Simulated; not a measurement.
# HoNbCl6, PBE: a self-consistent calculation at fixed positions

Program: an electronic-structure code (development build), plane waves with its own PAW datasets. The cell is a known structure type with other elements put in, then strained and with its atoms displaced. It was generated, and needn't be a real material.

## Input

Lengths are in Å, energies in eV and positions fractional. Keys for the starting density, mixing and convergence are left out.

```yaml
crystal:
  lattice:
    - [7.220706, -0.059303, -0.111408]
    - [-3.661711, 6.194495, -0.00673]
    - [-0.06506, -4.174148, 6.335871]
  atoms:
    - { symbol: Ho, position: [0.494047, 0.960949, 0.510929] }
    - { symbol: Nb, position: [0.028889, 0.052286, 0.001299] }
    - { symbol: Cl, position: [0.401483, 0.518185, 0.230452] }
    - { symbol: Cl, position: [0.739093, 0.074807, 0.204751] }
    - { symbol: Cl, position: [0.145858, 0.990001, 0.290838] }
    - { symbol: Cl, position: [0.682757, 0.50931, 0.753263] }
    - { symbol: Cl, position: [0.253197, 0.897122, 0.771519] }
    - { symbol: Cl, position: [0.840978, 0.116347, 0.798484] }
kpoints:
  mp_grid: { grid: [3, 4, 3], shift: [0.0, 0.0, 0.0] }
magnetization:
  spin_polarized: false
scf:
  occupations: { method: fermi_dirac }
  lower_state_search: "off"
hamiltonian:
  pseudopotentials: { kind: paw }
  xc: pbe
basis:
  ecutwfc: 420
```

## Result

- Free energy: -22357.6375 eV per cell, -2794.7047 eV per atom (its zero depends on the PAW datasets)
- Energy extrapolated to zero smearing: -22357.1759 eV per cell
- Valence electrons: 76
- k-points at the start of the run: 19
- Spin: not polarised

Electrons near each atom are the smooth valence density's integral over a sphere (radii in Å: Ho 1.40, Nb 1.40, Cl 1.28). The spheres may overlap, only waves up to 11 Å⁻¹ are summed, and the values aren't ionic charges.

| Atom | Electrons |
|---|---|
| Ho 1 | 18.85 |
| Nb 2 | 10.87 |
| Cl 3 | 6.24 |
| Cl 4 | 6.15 |
| Cl 5 | 6.15 |
| Cl 6 | 6.15 |
| Cl 7 | 6.19 |
| Cl 8 | 6.27 |

Long-wave Fourier components of the smooth valence density, as its integral over the cell times exp(-iG·r), in electrons:

| h k l | d, Å | Re | Im |
|---|---|---|---|
| 0 0 1 | 6.291 | -3.95 | 1.30 |
| 1 -1 0 | 5.985 | -4.50 | 5.21 |
| 0 1 -1 | 5.895 | -4.46 | -8.12 |
| 1 0 0 | 5.811 | -8.76 | -0.25 |
| 1 0 -1 | 5.262 | 32.6 | 1.24 |
| 1 -1 1 | 5.185 | 32.5 | -5.51 |
| 0 1 0 | 5.112 | 33.9 | -0.51 |
| 1 -1 -1 | 3.802 | 15.3 | 7.32 |
| 0 1 -2 | 3.784 | 17.4 | 0.04 |
| 1 0 1 | 3.685 | 17.5 | 2.04 |
| 2 -1 0 | 3.609 | 12.2 | -5.81 |
| 1 -2 1 | 3.597 | 6.59 | -7.46 |
| 1 1 -1 | 3.545 | 13.6 | 3.58 |
| 1 0 -2 | 3.276 | -7.95 | -7.68 |

This state isn't known to be the ground state.
